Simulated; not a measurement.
# Br12Mo4, PBE: a self-consistent calculation at fixed positions

Program: an electronic-structure code (development build), plane waves with its own PAW datasets. The cell is a known structure type with other elements put in, then strained and with its atoms displaced. It was generated, and needn't be a real material.

## Input

Lengths are in Å, energies in eV and positions fractional. Keys for the starting density, mixing and convergence are left out.

```yaml
crystal:
  lattice:
    - [3.090985, 5.092178, -0.000484]
    - [3.146853, -5.126989, 0.104203]
    - [0.010052, 0.1258, -12.431608]
  atoms:
    - { symbol: Br, position: [0.965033, 0.620276, 0.613219] }
    - { symbol: Br, position: [0.384673, 0.019988, 0.884555] }
    - { symbol: Br, position: [0.025956, 0.347275, 0.390961] }
    - { symbol: Br, position: [0.674089, 0.967486, 0.104117] }
    - { symbol: Mo, position: [0.05281, 0.994639, 0.733418] }
    - { symbol: Mo, position: [0.008676, 0.035123, 0.237225] }
    - { symbol: Br, position: [0.692189, 0.995674, 0.631168] }
    - { symbol: Br, position: [0.974801, 0.329236, 0.87072] }
    - { symbol: Br, position: [0.328327, 0.987078, 0.354044] }
    - { symbol: Br, position: [0.994862, 0.656106, 0.136182] }
    - { symbol: Mo, position: [0.287946, 0.689229, 0.747607] }
    - { symbol: Mo, position: [0.699257, 0.311, 0.249511] }
    - { symbol: Br, position: [0.35416, 0.351926, 0.635326] }
    - { symbol: Br, position: [0.638519, 0.643607, 0.849666] }
    - { symbol: Br, position: [0.653383, 0.650296, 0.367599] }
    - { symbol: Br, position: [0.362531, 0.341643, 0.134272] }
kpoints:
  mp_grid: { grid: [4, 4, 2], shift: [0.0, 0.5, 0.0] }
magnetization:
  spin_polarized: false
scf:
  occupations: { method: fermi_dirac }
  lower_state_search: "off"
hamiltonian:
  pseudopotentials: { kind: paw }
  xc: pbe
basis:
  ecutwfc: 420
```

## Result

- Free energy: -53228.1212 eV per cell, -3326.7576 eV per atom (its zero depends on the PAW datasets)
- Energy extrapolated to zero smearing: -53227.9312 eV per cell
- Valence electrons: 140
- k-points at the start of the run: 16
- Spin: not polarised

Electrons near each atom are the smooth valence density's integral over a sphere (radii in Å: Br 1.40, Mo 1.40). The spheres may overlap, only waves up to 11 Å⁻¹ are summed, and the values aren't ionic charges.

| Atom | Electrons |
|---|---|
| Br 1 | 6.20 |
| Br 2 | 6.15 |
| Br 3 | 6.12 |
| Br 4 | 6.14 |
| Mo 5 | 12.56 |
| Mo 6 | 12.61 |
| Br 7 | 6.15 |
| Br 8 | 6.08 |
| Br 9 | 6.18 |
| Br 10 | 6.21 |
| Mo 11 | 12.65 |
| Mo 12 | 12.58 |
| Br 13 | 6.21 |
| Br 14 | 6.13 |
| Br 15 | 6.09 |
| Br 16 | 6.20 |

Long-wave Fourier components of the smooth valence density, as its integral over the cell times exp(-iG·r), in electrons:

| h k l | d, Å | Re | Im |
|---|---|---|---|
| 0 0 1 | 12.428 | -0.58 | 0.38 |
| 0 0 2 | 6.214 | -49.8 | -4.91 |
| 0 1 0 | 5.350 | 10.1 | -2.23 |
| 1 0 0 | 5.298 | 12.7 | -1.56 |
| 1 -1 0 | 5.109 | 4.07 | -1.77 |
| 0 1 -1 | 4.957 | 23.2 | -0.26 |
| 1 0 -1 | 4.879 | -23.1 | 1.83 |
| 0 1 1 | 4.872 | -17.7 | -1.15 |
| 1 0 1 | 4.869 | 17.1 | 0.31 |
| 1 -1 1 | 4.759 | -11.2 | -1.62 |
| 1 -1 -1 | 4.692 | 8.52 | 1.96 |
| 0 0 3 | 4.143 | 1.09 | -0.30 |
| 0 1 -2 | 4.103 | -11.5 | 3.50 |
| 1 0 -2 | 4.037 | -12.0 | 9.39 |

This state isn't known to be the ground state.
